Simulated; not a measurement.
# C2YbV, PBE: a self-consistent calculation at fixed positions

Program: an electronic-structure code (development build), plane waves with its own PAW datasets. The cell is a known structure type with other elements put in, then strained and with its atoms displaced. It was generated, and needn't be a real material.

## Input

Lengths are in Å, energies in eV and positions fractional. Keys for the starting density, mixing and convergence are left out.

```yaml
crystal:
  lattice:
    - [3.128261, 0.026156, 0.004996]
    - [-1.541479, 2.772947, -0.05062]
    - [0.009071, -0.1009, 5.673447]
  atoms:
    - { symbol: C, position: [0.332728, 0.637734, 0.2427] }
    - { symbol: C, position: [0.63835, 0.308183, 0.767815] }
    - { symbol: Yb, position: [0.01271, 0.980756, 0.485542] }
    - { symbol: V, position: [0.009234, 0.019273, 0.026032] }
kpoints:
  mp_grid: { grid: [7, 6, 3], shift: [0.0, 0.5, 0.5] }
magnetization:
  spin_polarized: false
scf:
  occupations: { method: gaussian, width: 0.0908 }
  lower_state_search: "off"
hamiltonian:
  pseudopotentials: { kind: paw }
  xc: pbe
basis:
  ecutwfc: 420
```

## Result

- Free energy: -17207.1088 eV per cell, -4301.7772 eV per atom (its zero depends on the PAW datasets)
- Energy extrapolated to zero smearing: -17207.0977 eV per cell
- Valence electrons: 45
- k-points at the start of the run: 63
- Spin: not polarised

Electrons near each atom are the smooth valence density's integral over a sphere (radii in Å: C 1.06, Yb 1.40, V 1.40). The spheres may overlap, only waves up to 11 Å⁻¹ are summed, and the values aren't ionic charges.

| Atom | Electrons |
|---|---|
| C 1 | 3.84 |
| C 2 | 3.57 |
| Yb 3 | 22.59 |
| V 4 | 12.30 |

Long-wave Fourier components of the smooth valence density, as its integral over the cell times exp(-iG·r), in electrons:

| h k l | d, Å | Re | Im |
|---|---|---|---|
| 0 0 1 | 5.671 | -9.45 | -3.78 |
| 0 0 2 | 2.835 | 18.5 | 0.62 |
| 0 1 0 | 2.784 | 21.1 | 0.59 |
| 1 0 0 | 2.747 | 20.8 | -1.99 |
| 1 -1 0 | 2.708 | 21.0 | -2.38 |
| 0 1 -1 | 2.535 | -10.8 | -0.86 |
| 1 0 -1 | 2.486 | -4.29 | 3.52 |
| 0 1 1 | 2.465 | -4.29 | -4.55 |
| 1 -1 1 | 2.463 | -4.02 | 0.52 |
| 1 0 1 | 2.458 | -10.6 | -1.90 |
| 1 -1 -1 | 2.425 | -10.1 | 5.78 |
| 0 1 -2 | 2.022 | 18.4 | 0.59 |
| 1 0 -2 | 1.987 | 18.1 | -1.21 |
| 1 -1 2 | 1.978 | 18.1 | -1.93 |

This state isn't known to be the ground state.
